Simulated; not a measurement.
# Ag4O4, RPBE: a self-consistent calculation at fixed positions

Program: an electronic-structure code (development build), plane waves with its own PAW datasets. The cell is strained, with displaced atoms. It was generated, and needn't be a real material.

## Input

Lengths are in Å, energies in eV and positions fractional. Keys for the starting density, mixing and convergence are left out.

```yaml
crystal:
  lattice:
    - [5.748326, -0.170106, -0.073453]
    - [-0.101098, 3.489595, 0.058626]
    - [-1.688886, 0.13637, 5.410461]
  atoms:
    - { symbol: Ag, position: [0.026056, 0.987339, 0.042119] }
    - { symbol: Ag, position: [0.015055, 0.489879, 0.509717] }
    - { symbol: Ag, position: [0.53027, 0.028409, 0.517536] }
    - { symbol: Ag, position: [0.491695, 0.472692, 0.041675] }
    - { symbol: O, position: [0.283537, 0.364637, 0.216993] }
    - { symbol: O, position: [0.673234, 0.848762, 0.236722] }
    - { symbol: O, position: [0.703561, 0.6812, 0.752366] }
    - { symbol: O, position: [0.286083, 0.187201, 0.755282] }
kpoints:
  mp_grid: { grid: [4, 5, 4], shift: [0.0, 0.0, 0.0] }
magnetization:
  spin_polarized: false
scf:
  occupations: { method: gaussian, width: 0.0605 }
  lower_state_search: "off"
hamiltonian:
  pseudopotentials: { kind: paw }
  xc: rpbe
basis:
  ecutwfc: 420
```

## Result

- Free energy: -32658.8038 eV per cell, -4082.3505 eV per atom (its zero depends on the PAW datasets)
- Energy extrapolated to zero smearing: -32658.8032 eV per cell
- Valence electrons: 100
- k-points at the start of the run: 42
- Spin: not polarised

Electrons near each atom are the smooth valence density's integral over a sphere (radii in Å: Ag 1.40, O 0.95). The spheres may overlap, only waves up to 11 Å⁻¹ are summed, and the values aren't ionic charges.

| Atom | Electrons |
|---|---|
| Ag 1 | 18.08 |
| Ag 2 | 17.97 |
| Ag 3 | 18.35 |
| Ag 4 | 19.03 |
| O 5 | 5.74 |
| O 6 | 5.65 |
| O 7 | 5.59 |
| O 8 | 5.59 |

Long-wave Fourier components of the smooth valence density, as its integral over the cell times exp(-iG·r), in electrons:

| h k l | d, Å | Re | Im |
|---|---|---|---|
| 1 0 0 | 5.461 | -6.33 | -2.60 |
| 0 0 1 | 5.386 | 0.80 | -5.55 |
| 1 0 -1 | 4.612 | 0.45 | -5.53 |
| 0 1 0 | 3.484 | -0.51 | -4.31 |
| 1 0 1 | 3.352 | -2.04 | -4.70 |
| 1 -1 0 | 3.000 | 13.3 | 0.53 |
| 0 1 1 | 2.969 | 0.72 | 2.05 |
| 0 1 -1 | 2.883 | -0.07 | 0.85 |
| 1 1 0 | 2.878 | -13.7 | 6.88 |
| 1 -1 -1 | 2.873 | 40.5 | 0.50 |
| 2 0 -1 | 2.810 | -0.14 | 9.48 |
| 1 0 -2 | 2.780 | 6.99 | -2.62 |
| 2 0 0 | 2.731 | 31.7 | -11.3 |
| 1 1 -1 | 2.695 | 36.1 | 6.17 |

This state isn't known to be the ground state.
